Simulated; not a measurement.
# Fe3Sn3Ni6Sb4Te2Se4, a composed functional +U: a self-consistent calculation at fixed positions

Program: an electronic-structure code (development build), plane waves with its own PAW datasets. The cell is a stack of two films. It was generated, and needn't be a real material.

## Input

Lengths are in Å, energies in eV and positions fractional. Keys for the starting density, mixing and convergence are left out.

```yaml
crystal:
  lattice:
    - [4.235642, -0.073818, 0.013326]
    - [2.05389, 3.544285, -0.074789]
    - [0.096114, -0.678352, 29.984546]
  atoms:
    - { symbol: Fe, position: [0.571123, 0.03994, 0.111587] }
    - { symbol: Fe, position: [0.907564, 0.338842, 0.21951] }
    - { symbol: Fe, position: [0.276129, 0.580857, 0.343178] }
    - { symbol: Sn, position: [0.919829, 0.279217, 0.046831] }
    - { symbol: Sn, position: [0.199376, 0.603053, 0.164083] }
    - { symbol: Sn, position: [0.545841, 0.978255, 0.279526] }
    - { symbol: Ni, position: [0.291354, 0.537007, 0.074465] }
    - { symbol: Ni, position: [0.622568, 0.94654, 0.192481] }
    - { symbol: Ni, position: [0.888947, 0.30229, 0.301461] }
    - { symbol: Ni, position: [0.555408, 0.943894, 0.018547] }
    - { symbol: Ni, position: [0.925461, 0.296334, 0.12882] }
    - { symbol: Ni, position: [0.244755, 0.568303, 0.251511] }
    - { symbol: Sb, position: [0.926869, 0.441576, 0.570893] }
    - { symbol: Sb, position: [0.618359, 0.141666, 0.901805] }
    - { symbol: Sb, position: [0.210763, 0.781278, 0.462491] }
    - { symbol: Sb, position: [0.945457, 0.419331, 0.782266] }
    - { symbol: Te, position: [0.92023, 0.439147, 0.411203] }
    - { symbol: Te, position: [0.534162, 0.122894, 0.713745] }
    - { symbol: Se, position: [0.333779, 0.616539, 0.632504] }
    - { symbol: Se, position: [0.882393, 0.468475, 0.948938] }
    - { symbol: Se, position: [0.628779, 0.078652, 0.519162] }
    - { symbol: Se, position: [0.197962, 0.799167, 0.842453] }
kpoints:
  mp_grid: { grid: [5, 5, 1], shift: [0.5, 0.5, 0.0] }
magnetization:
  spin_polarized: false
scf:
  occupations: { method: fermi_dirac }
  lower_state_search: "off"
hamiltonian:
  pseudopotentials: { kind: paw }
  xc:
    exchange: { pbe: { weight: 1.0, kappa: 0.54, mu: 0.204 } }
    correlation: pbe
  hubbard:
    projectors: all-electron-ortho-atomic
    sites: [{ species: Fe, l: d, u_eff: 3.84 }]
basis:
  ecutwfc: 420
```

## Result

- Free energy: -127987.5072 eV per cell, -5817.6140 eV per atom (its zero depends on the PAW datasets)
- Energy extrapolated to zero smearing: -127987.2980 eV per cell
- Valence electrons: 354
- k-points at the start of the run: 13
- Spin: not polarised

Electrons near each atom are the smooth valence density's integral over a sphere (radii in Å: Fe 1.40, Sn 1.40, Ni 1.38, Sb 1.40, Te 1.40, Se 1.40). The spheres may overlap, only waves up to 11 Å⁻¹ are summed, and the values aren't ionic charges.

| Atom | Electrons |
|---|---|
| Fe 1 | 15.99 |
| Fe 2 | 15.85 |
| Fe 3 | 15.22 |
| Sn 4 | 12.59 |
| Sn 5 | 12.71 |
| Sn 6 | 12.64 |
| Ni 7 | 17.95 |
| Ni 8 | 18.02 |
| Ni 9 | 17.79 |
| Ni 10 | 17.51 |
| Ni 11 | 18.03 |
| Ni 12 | 17.95 |
| Sb 13 | 12.87 |
| Sb 14 | 12.99 |
| Sb 15 | 13.09 |
| Sb 16 | 12.86 |
| Te 17 | 14.15 |
| Te 18 | 13.92 |
| Se 19 | 14.79 |
| Se 20 | 15.00 |
| Se 21 | 15.03 |
| Se 22 | 14.93 |

Eigenvalues of the Hubbard occupation matrices (for one spin):

- Fe 1 3d: 0.34 0.44 0.89 0.91 0.93
- Fe 2 3d: 0.34 0.42 0.88 0.93 0.93
- Fe 3 3d: 0.15 0.46 0.95 0.95 0.96

Long-wave Fourier components of the smooth valence density, as its integral over the cell times exp(-iG·r), in electrons:

| h k l | d, Å | Re | Im |
|---|---|---|---|
| 0 0 1 | 29.961 | 38.5 | -78.5 |
| 0 0 2 | 14.980 | -17.7 | -32.1 |
| 0 0 3 | 9.987 | -16.6 | 7.72 |
| 0 0 4 | 7.490 | 6.84 | -19.0 |
| 0 0 5 | 5.992 | -17.3 | -14.2 |
| 0 0 6 | 4.994 | -13.2 | 5.87 |
| 0 0 7 | 4.280 | 1.16 | -6.07 |
| 0 0 8 | 3.745 | -9.46 | -5.48 |
| 1 0 0 | 3.701 | 6.97 | 8.13 |
| 1 0 1 | 3.685 | -5.56 | 4.55 |
| 1 0 -1 | 3.660 | -9.10 | 27.2 |
| 1 0 2 | 3.616 | -2.01 | 37.0 |
| 1 1 0 | 3.589 | -14.8 | 13.2 |
| 0 1 0 | 3.577 | -32.9 | -25.1 |

This state isn't known to be the ground state.
